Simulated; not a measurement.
# CrF6Rb2, PBE +U: a self-consistent calculation at fixed positions

Program: an electronic-structure code (development build), plane waves with its own PAW datasets. The cell is a known structure type with other elements put in, at an estimated volume. It was generated, and needn't be a real material.

## Input

Lengths are in Å, energies in eV and positions fractional. Keys for the starting density, mixing and convergence are left out.

```yaml
crystal:
  lattice:
    - [0.0, 4.30391293, 4.30391293]
    - [4.30391293, 0.0, 4.30391293]
    - [4.30391293, 4.30391293, 0.0]
  atoms:
    - { symbol: Cr, position: [0.0, 0.0, 0.0], spin: 3.0 }
    - { symbol: F, position: [0.79, 0.21, 0.21], spin: 0.0 }
    - { symbol: F, position: [0.21, 0.79, 0.21], spin: 0.0 }
    - { symbol: F, position: [0.21, 0.79, 0.79], spin: 0.0 }
    - { symbol: F, position: [0.79, 0.21, 0.79], spin: 0.0 }
    - { symbol: F, position: [0.21, 0.21, 0.79], spin: 0.0 }
    - { symbol: F, position: [0.79, 0.79, 0.21], spin: 0.0 }
    - { symbol: Rb, position: [0.25, 0.25, 0.25], spin: 0.0 }
    - { symbol: Rb, position: [0.75, 0.75, 0.75], spin: 0.0 }
kpoints:
  mp_grid: { grid: [4, 4, 4], shift: [0.0, 0.0, 0.0] }
magnetization:
  spin_polarized: true
scf:
  occupations: { method: fermi_dirac }
hamiltonian:
  pseudopotentials: { kind: paw }
  xc: pbe
  hubbard:
    projectors: all-electron-ortho-atomic
    sites: [{ species: Cr, l: d, u_eff: 6.85 }]
    double_counting: amf
basis:
  ecutwfc: 420
```

## Result

- Free energy: -14773.0582 eV per cell, -1641.4509 eV per atom (its zero depends on the PAW datasets)
- Energy extrapolated to zero smearing: -14773.0582 eV per cell
- Valence electrons: 74
- k-points at the start of the run: 36 (the crystal's symmetry wasn't imposed)
- Spin: collinear
- Total spin moment of the cell: about 0.0 μB

Electrons near each atom are the smooth valence density's integral over a sphere (radii in Å: Cr 1.40, F 0.96, Rb 1.40). The spheres may overlap, only waves up to 11 Å⁻¹ are summed, and the values aren't ionic charges. The spin moments are the program's own, from other spheres that don't overlap.

| Atom | Electrons | Spin moment, μB |
|---|---|---|
| Cr 1 | 15.56 | 0.00 |
| F 2 | 6.73 | -0.01 |
| F 3 | 6.73 | -0.01 |
| F 4 | 6.73 | -0.01 |
| F 5 | 6.73 | -0.01 |
| F 6 | 6.73 | 0.02 |
| F 7 | 6.73 | 0.02 |
| Rb 8 | 7.45 | 0.00 |
| Rb 9 | 7.45 | 0.00 |

Eigenvalues of the Hubbard occupation matrices (spin up; spin down):

- Cr 1 3d: 0.15 0.21 0.33 0.33 0.98; 0.15 0.21 0.33 0.33 0.98

Long-wave Fourier components of the smooth valence density, as its integral over the cell times exp(-iG·r), in electrons:

| h k l | d, Å | Re | Im |
|---|---|---|---|
| 0 0 1 | 4.970 | 21.1 | 0.00 |
| 0 1 0 | 4.970 | 21.1 | 0.00 |
| 1 0 0 | 4.970 | 21.1 | 0.00 |
| 1 1 1 | 4.970 | 21.1 | 0.00 |
| 0 1 1 | 4.304 | 13.2 | 0.00 |
| 1 0 1 | 4.304 | 13.2 | 0.00 |
| 1 1 0 | 4.304 | 13.2 | 0.00 |
| 0 1 -1 | 3.043 | 9.31 | 0.00 |
| 1 0 -1 | 3.043 | 9.31 | 0.00 |
| 1 1 2 | 3.043 | 9.39 | 0.00 |
| 1 2 1 | 3.043 | 9.39 | 0.00 |
| 1 -1 0 | 3.043 | 9.31 | 0.00 |
| 2 1 1 | 3.043 | 9.39 | 0.00 |
| 0 1 2 | 2.595 | 6.33 | 0.00 |

This state isn't known to be the ground state.
